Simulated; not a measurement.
# CuEr6Li2, PBE: a self-consistent calculation at fixed positions

Program: an electronic-structure code (development build), plane waves with its own PAW datasets. The cell is a known structure type with other elements put in, at an estimated volume. It was generated, and needn't be a real material.

## Input

Lengths are in Å, energies in eV and positions fractional. Keys for the starting density, mixing and convergence are left out.

```yaml
crystal:
  lattice:
    - [3.02251418, 5.23514261, 0.0]
    - [-3.02251418, 5.23514261, 0.0]
    - [0.0, 0.0, 5.66178197]
  atoms:
    - { symbol: Cu, position: [0.0, 0.0, 0.0] }
    - { symbol: Er, position: [0.6724, 0.3276, 0.255] }
    - { symbol: Er, position: [0.0, 0.6724, 0.255] }
    - { symbol: Er, position: [0.3276, 0.0, 0.255] }
    - { symbol: Er, position: [0.0, 0.3276, 0.745] }
    - { symbol: Er, position: [0.3276, 0.6724, 0.745] }
    - { symbol: Er, position: [0.6724, 0.0, 0.745] }
    - { symbol: Li, position: [0.3333, 0.3334, 0.5] }
    - { symbol: Li, position: [0.6667, 0.6666, 0.5] }
kpoints:
  mp_grid: { grid: [4, 4, 3], shift: [0.0, 0.0, 0.0] }
magnetization:
  spin_polarized: true
scf:
  occupations: { method: methfessel_paxton, width: 0.0154 }
hamiltonian:
  pseudopotentials: { kind: paw }
  xc: pbe
basis:
  ecutwfc: 420
```

## Result

- Free energy: -79548.5729 eV per cell, -8838.7303 eV per atom (its zero depends on the PAW datasets)
- Energy extrapolated to zero smearing: -79548.5730 eV per cell
- Valence electrons: 157
- k-points at the start of the run: 17
- Spin: collinear
- Total spin moment of the cell: about 12.7 μB

Electrons near each atom are the smooth valence density's integral over a sphere (radii in Å: Cu 1.40, Er 1.40, Li 1.40). The spheres may overlap, only waves up to 11 Å⁻¹ are summed, and the values aren't ionic charges. The spin moments are the program's own, from other spheres that don't overlap.

| Atom | Electrons | Spin moment, μB |
|---|---|---|
| Cu 1 | 19.37 | -0.02 |
| Er 2 | 20.21 | 2.41 |
| Er 3 | 20.21 | 2.41 |
| Er 4 | 20.21 | 2.41 |
| Er 5 | 20.21 | 2.41 |
| Er 6 | 20.21 | 2.41 |
| Er 7 | 20.21 | 2.41 |
| Li 8 | 3.61 | -0.12 |
| Li 9 | 3.61 | -0.12 |

Long-wave Fourier components of the smooth valence density, as its integral over the cell times exp(-iG·r), in electrons:

| h k l | d, Å | Re | Im |
|---|---|---|---|
| 0 0 1 | 5.662 | 8.71 | 0.00 |
| 0 1 0 | 5.235 | 17.2 | 0.00 |
| 1 0 0 | 5.235 | 17.2 | 0.00 |
| 1 1 0 | 5.235 | 17.2 | 0.00 |
| 0 1 1 | 3.844 | 18.1 | 0.00 |
| 0 1 -1 | 3.844 | 18.1 | 0.00 |
| 1 0 1 | 3.844 | 18.1 | 0.00 |
| 1 0 -1 | 3.844 | 18.1 | 0.00 |
| 1 1 1 | 3.844 | 18.1 | 0.00 |
| 1 1 -1 | 3.844 | 18.1 | 0.00 |
| 1 2 0 | 3.022 | -25.2 | 0.00 |
| 1 -1 0 | 3.022 | -25.2 | 0.00 |
| 2 1 0 | 3.022 | -25.2 | 0.00 |
| 0 0 2 | 2.831 | -65.6 | 0.00 |

This state isn't known to be the ground state. An open f shell has many self-consistent states, and a run often ends in a higher one.
